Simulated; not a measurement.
# RuSrO2, PBE: a self-consistent calculation at fixed positions

Program: an electronic-structure code (development build), plane waves with its own PAW datasets. The cell is a known structure type with other elements put in, then strained and with its atoms displaced. It was generated, and needn't be a real material.

## Input

Lengths are in Å, energies in eV and positions fractional. Keys for the starting density, mixing and convergence are left out.

```yaml
crystal:
  lattice:
    - [1.532731, 2.723503, -0.037234]
    - [-1.626788, 2.777806, -0.053497]
    - [0.060973, -1.929175, 5.763618]
  atoms:
    - { symbol: Ru, position: [0.488322, 0.505917, 0.520774] }
    - { symbol: Sr, position: [0.982798, 0.005636, 0.99736] }
    - { symbol: O, position: [0.225742, 0.260567, 0.714026] }
    - { symbol: O, position: [0.774109, 0.729866, 0.287104] }
kpoints:
  mp_grid: { grid: [7, 7, 3], shift: [0.5, 0.0, 0.5] }
magnetization:
  spin_polarized: false
scf:
  occupations: { method: fermi_dirac }
  lower_state_search: "off"
hamiltonian:
  pseudopotentials: { kind: paw }
  xc: pbe
basis:
  ecutwfc: 420
```

## Result

- Free energy: -10557.1961 eV per cell, -2639.2990 eV per atom (its zero depends on the PAW datasets)
- Energy extrapolated to zero smearing: -10557.1858 eV per cell
- Valence electrons: 38
- k-points at the start of the run: 74
- Spin: not polarised

Electrons near each atom are the smooth valence density's integral over a sphere (radii in Å: Ru 1.40, Sr 1.40, O 0.95). The spheres may overlap, only waves up to 11 Å⁻¹ are summed, and the values aren't ionic charges.

| Atom | Electrons |
|---|---|
| Ru 1 | 15.13 |
| Sr 2 | 8.35 |
| O 3 | 5.70 |
| O 4 | 5.66 |

Long-wave Fourier components of the smooth valence density, as its integral over the cell times exp(-iG·r), in electrons:

| h k l | d, Å | Re | Im |
|---|---|---|---|
| 0 0 1 | 5.731 | -8.43 | 1.91 |
| 0 0 2 | 2.865 | 5.43 | -2.20 |
| 0 1 0 | 2.733 | -5.51 | 0.20 |
| 1 1 -1 | 2.728 | -3.12 | -1.22 |
| 0 1 -1 | 2.664 | 4.79 | 0.35 |
| 1 0 0 | 2.663 | -3.37 | -0.16 |
| 1 1 0 | 2.593 | 4.19 | 0.31 |
| 1 0 -1 | 2.581 | 3.96 | 2.03 |
| 1 1 -2 | 2.351 | 17.1 | 2.58 |
| 0 1 1 | 2.308 | 17.4 | -1.09 |
| 1 0 1 | 2.277 | 16.7 | -0.07 |
| 0 1 -2 | 2.188 | -0.29 | -1.60 |
| 1 0 -2 | 2.131 | -1.57 | -1.95 |
| 1 1 1 | 2.113 | -2.05 | 0.91 |

This state isn't known to be the ground state.
